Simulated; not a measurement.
# PrO2H2, HSE06: a self-consistent calculation at fixed positions

Program: an electronic-structure code (development build), plane waves with its own PAW datasets. The system is an isolated atom, molecule or cluster in a periodic box.

## Input

Lengths are in Å, energies in eV and positions fractional. Keys for the starting density, mixing and convergence are left out.

```yaml
crystal:
  lattice:
    - [16.116046, 0.0, 0.0]
    - [0.0, 16.116046, 0.0]
    - [0.0, 0.0, 16.116046]
  atoms:
    - { symbol: Pr, position: [0.5, 0.5, 0.5], spin: 2 }
    - { symbol: O, position: [0.635145168, 0.5, 0.593754328] }
    - { symbol: H, position: [0.624923946, 0.5, 0.653120461] }
    - { symbol: O, position: [0.364854832, 0.5, 0.593754328] }
    - { symbol: H, position: [0.375076054, 0.5, 0.653120461] }
kpoints:
  mp_grid: { grid: [1, 1, 1], shift: [0, 0, 0] }
magnetization:
  spin_polarized: true
scf:
  occupations: { method: fermi_dirac }
hamiltonian:
  pseudopotentials: { kind: paw }
  xc: hse06
basis:
  ecutwfc: 420
```

## Result

- Free energy: -8102.5760 eV per cell, -1620.5152 eV per atom (its zero depends on the PAW datasets)
- Energy extrapolated to zero smearing: -8102.5753 eV per cell
- Valence electrons: 27
- k-points at the start of the run: 1
- Spin: collinear
- Total spin moment of the cell: about 3.0 μB

Electrons near each atom are the smooth valence density's integral over a sphere (radii in Å: Pr 1.40, O 0.95, H 0.66). The spheres may overlap, only waves up to 11 Å⁻¹ are summed, and the values aren't ionic charges. The spin moments are the program's own, from other spheres that don't overlap.

| Atom | Electrons | Spin moment, μB |
|---|---|---|
| Pr 1 | 10.47 | 2.76 |
| O 2 | 5.75 | -0.01 |
| H 3 | 1.05 | 0.00 |
| O 4 | 5.75 | -0.01 |
| H 5 | 1.05 | 0.00 |

Long-wave Fourier components of the smooth valence density, as its integral over the cell times exp(-iG·r), in electrons:

| h k l | d, Å | Re | Im |
|---|---|---|---|
| 0 0 1 | 16.116 | -23.6 | 8.74 |
| 0 1 0 | 16.116 | -26.5 | 0.00 |
| 1 0 0 | 16.116 | -21.4 | 0.00 |
| 0 1 1 | 11.396 | 23.1 | -8.59 |
| 0 1 -1 | 11.396 | 23.1 | 8.59 |
| 1 0 1 | 11.396 | 19.1 | -5.74 |
| 1 0 -1 | 11.396 | 19.1 | 5.74 |
| 1 1 0 | 11.396 | 21.0 | 0.00 |
| 1 -1 0 | 11.396 | 21.0 | 0.00 |
| 1 1 1 | 9.305 | -18.7 | 5.64 |
| 1 1 -1 | 9.305 | -18.7 | -5.64 |
| 1 -1 1 | 9.305 | -18.7 | 5.64 |
| 1 -1 -1 | 9.305 | -18.7 | -5.64 |
| 0 0 2 | 8.058 | 15.1 | -13.3 |

This state isn't known to be the ground state.
